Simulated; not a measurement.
# O9Bi4, r2SCAN: a self-consistent calculation at fixed positions

Program: an electronic-structure code (development build), plane waves with its own PAW datasets. The system is an isolated atom, molecule or cluster in a periodic box.

## Input

Lengths are in Å, energies in eV and positions fractional. Keys for the starting density, mixing and convergence are left out.

```yaml
crystal:
  lattice:
    - [16.776357, 0.0, 0.0]
    - [0.0, 17.287562, 0.0]
    - [0.0, 0.0, 12.868952]
  atoms:
    - { symbol: O, position: [0.486340236, 0.720554346, 0.541014959] }
    - { symbol: O, position: [0.712039143, 0.517916272, 0.41764161] }
    - { symbol: Bi, position: [0.520209975, 0.607517565, 0.624605458] }
    - { symbol: O, position: [0.598381352, 0.6186105, 0.476356238] }
    - { symbol: O, position: [0.499241803, 0.500957662, 0.51949064] }
    - { symbol: Bi, position: [0.577478826, 0.512267892, 0.375394542] }
    - { symbol: O, position: [0.386702374, 0.602040012, 0.584202113] }
    - { symbol: O, position: [0.287960857, 0.483574676, 0.622709842] }
    - { symbol: Bi, position: [0.365581584, 0.494441553, 0.478944403] }
    - { symbol: Bi, position: [0.532212488, 0.388068573, 0.604068712] }
    - { symbol: O, position: [0.611747266, 0.398952063, 0.456621014] }
    - { symbol: O, position: [0.512669337, 0.279445654, 0.498801301] }
    - { symbol: O, position: [0.39838683, 0.381836998, 0.561097644] }
kpoints:
  mp_grid: { grid: [1, 1, 1], shift: [0.0, 0.0, 0.0] }
magnetization:
  spin_polarized: false
scf:
  occupations: { method: fermi_dirac, width: 0.0246 }
  lower_state_search: "off"
hamiltonian:
  pseudopotentials: { kind: paw }
  xc: r2scan
basis:
  ecutwfc: 500
```

## Result

- Free energy: -54733.4936 eV per cell, -4210.2687 eV per atom (its zero depends on the PAW datasets)
- Energy extrapolated to zero smearing: -54733.4675 eV per cell
- Valence electrons: 114
- k-points at the start of the run: 1
- Spin: not polarised

Electrons near each atom are the smooth valence density's integral over a sphere (radii in Å: O 0.95, Bi 1.40). The spheres may overlap, only waves up to 11 Å⁻¹ are summed, and the values aren't ionic charges.

| Atom | Electrons |
|---|---|
| O 1 | 5.26 |
| O 2 | 5.25 |
| Bi 3 | 12.60 |
| O 4 | 5.42 |
| O 5 | 5.69 |
| Bi 6 | 12.62 |
| O 7 | 5.41 |
| O 8 | 5.27 |
| Bi 9 | 12.62 |
| Bi 10 | 12.59 |
| O 11 | 5.41 |
| O 12 | 5.25 |
| O 13 | 5.42 |

Long-wave Fourier components of the smooth valence density, as its integral over the cell times exp(-iG·r), in electrons:

| h k l | d, Å | Re | Im |
|---|---|---|---|
| 0 1 0 | 17.288 | -89.7 | 0.43 |
| 1 0 0 | 16.776 | -90.3 | 0.43 |
| 0 0 1 | 12.869 | -95.3 | 12.9 |
| 1 1 0 | 12.039 | 67.5 | 0.00 |
| 1 -1 0 | 12.039 | 68.7 | 1.07 |
| 0 1 1 | 10.323 | 72.5 | -6.14 |
| 0 1 -1 | 10.323 | 75.4 | 7.63 |
| 1 0 1 | 10.211 | 88.1 | -11.7 |
| 1 0 -1 | 10.211 | 63.0 | 13.3 |
| 1 1 1 | 8.792 | -65.4 | 5.28 |
| 1 1 -1 | 8.792 | -45.7 | -9.73 |
| 1 -1 1 | 8.792 | -70.1 | 5.11 |
| 1 -1 -1 | 8.792 | -42.9 | -7.05 |
| 0 2 0 | 8.644 | 42.2 | -1.16 |

This state isn't known to be the ground state.
